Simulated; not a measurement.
# CdBa2, a composed functional: a self-consistent calculation at fixed positions

Program: an electronic-structure code (development build), plane waves with its own PAW datasets. The cell is strained, with displaced atoms. It was generated, and needn't be a real material.

## Input

Lengths are in Å, energies in eV and positions fractional. Keys for the starting density, mixing and convergence are left out.

```yaml
crystal:
  lattice:
    - [0.052138, 4.419033, 0.17309]
    - [4.336178, 0.052138, 0.109093]
    - [2.000079, 1.927653, -7.891257]
  atoms:
    - { symbol: Cd, position: [0.052581, 0.98769, 0.006061] }
    - { symbol: Ba, position: [0.293766, 0.359598, 0.235465] }
    - { symbol: Ba, position: [0.673529, 0.678423, 0.782461] }
kpoints:
  mp_grid: { grid: [4, 4, 3], shift: [0.5, 0.5, 0.5] }
magnetization:
  spin_polarized: false
scf:
  occupations: { method: fermi_dirac }
  lower_state_search: "off"
hamiltonian:
  pseudopotentials: { kind: paw }
  xc: { exchange: r2scan, correlation: pbesol }
basis:
  ecutwfc: 500
```

## Result

- Free energy: -20226.0879 eV per cell, -6742.0293 eV per atom (its zero depends on the PAW datasets)
- Energy extrapolated to zero smearing: -20226.0413 eV per cell
- Valence electrons: 40
- k-points at the start of the run: 24
- Spin: not polarised

Electrons near each atom are the smooth valence density's integral over a sphere (radii in Å: Cd 1.40, Ba 1.40). The spheres may overlap, only waves up to 11 Å⁻¹ are summed, and the values aren't ionic charges.

| Atom | Electrons |
|---|---|
| Cd 1 | 18.80 |
| Ba 2 | 7.36 |
| Ba 3 | 7.35 |

Long-wave Fourier components of the smooth valence density, as its integral over the cell times exp(-iG·r), in electrons:

| h k l | d, Å | Re | Im |
|---|---|---|---|
| 0 0 1 | 8.007 | 21.3 | -0.86 |
| 1 0 0 | 4.336 | 11.4 | -5.77 |
| 0 1 0 | 4.233 | 10.3 | 1.98 |
| 1 0 1 | 4.169 | 4.77 | -6.28 |
| 0 1 1 | 4.132 | 6.62 | 2.29 |
| 0 0 2 | 4.003 | 6.09 | -0.12 |
| 1 0 -1 | 3.534 | 21.6 | -3.11 |
| 0 1 -1 | 3.445 | 20.8 | 1.35 |
| 0 1 2 | 3.287 | 16.3 | -0.49 |
| 1 0 2 | 3.278 | 13.7 | -5.65 |
| 1 1 1 | 3.123 | 18.5 | -4.35 |
| 1 -1 0 | 3.058 | 19.2 | -3.87 |
| 1 1 0 | 3.001 | 8.78 | -3.27 |
| 1 -1 -1 | 2.875 | 11.7 | -4.80 |

This state isn't known to be the ground state.
